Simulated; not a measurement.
# Zr2Os2, r2SCAN: a self-consistent calculation at fixed positions

Program: an electronic-structure code (development build), plane waves with its own PAW datasets. The cell is a slab in vacuum. It was generated, and needn't be a real material.

## Input

Lengths are in Å, energies in eV and positions fractional. Keys for the starting density, mixing and convergence are left out.

```yaml
crystal:
  lattice:
    - [4.681656, 0.0, 0.0]
    - [-0.080105, 3.351231, 0.0]
    - [0.0, 0.0, 19.44432423]
  atoms:
    - { symbol: Zr, position: [0.756945, 0.476517, 0.44358192] }
    - { symbol: Zr, position: [0.269632, 0.417595, 0.56285444] }
    - { symbol: Os, position: [0.258802, 0.942878, 0.43714556] }
    - { symbol: Os, position: [0.747512, 0.894189, 0.56276798] }
kpoints:
  mp_grid: { grid: [4, 5, 1], shift: [0.5, 0.5, 0.0] }
magnetization:
  spin_polarized: false
scf:
  occupations: { method: fermi_dirac }
  lower_state_search: "off"
hamiltonian:
  pseudopotentials: { kind: paw }
  xc: r2scan
efield:
  axis: 3
  dipole_correction: true
  amplitude: -0.171
basis:
  ecutwfc: 500
```

## Result

- Free energy: -31182.4746 eV per cell, -7795.6187 eV per atom (its zero depends on the PAW datasets)
- Energy extrapolated to zero smearing: -31182.4334 eV per cell
- Valence electrons: 56
- k-points at the start of the run: 10
- Spin: not polarised

Electrons near each atom are the smooth valence density's integral over a sphere (radii in Å: Zr 1.40, Os 1.40). The spheres may overlap, only waves up to 11 Å⁻¹ are summed, and the values aren't ionic charges.

| Atom | Electrons |
|---|---|
| Zr 1 | 9.99 |
| Zr 2 | 9.94 |
| Os 3 | 14.68 |
| Os 4 | 14.74 |

Long-wave Fourier components of the smooth valence density, as its integral over the cell times exp(-iG·r), in electrons:

| h k l | d, Å | Re | Im |
|---|---|---|---|
| 0 0 1 | 19.444 | -51.0 | 0.46 |
| 0 0 2 | 9.722 | 37.5 | -0.67 |
| 0 0 3 | 6.481 | -19.4 | 0.53 |
| 0 0 4 | 4.861 | 1.36 | -0.10 |
| 1 0 0 | 4.680 | -1.60 | 0.11 |
| 1 0 1 | 4.550 | -2.05 | -0.56 |
| 1 0 -1 | 4.550 | 4.96 | 0.13 |
| 1 0 2 | 4.217 | 5.10 | 1.10 |
| 1 0 -2 | 4.217 | -7.20 | -0.13 |
| 0 0 5 | 3.889 | 13.1 | -0.46 |
| 1 0 3 | 3.794 | -6.86 | -1.57 |
| 1 0 -3 | 3.794 | 7.88 | -0.07 |
| 1 0 4 | 3.372 | 7.10 | 1.81 |
| 1 0 -4 | 3.372 | -7.01 | 0.34 |

This state isn't known to be the ground state.
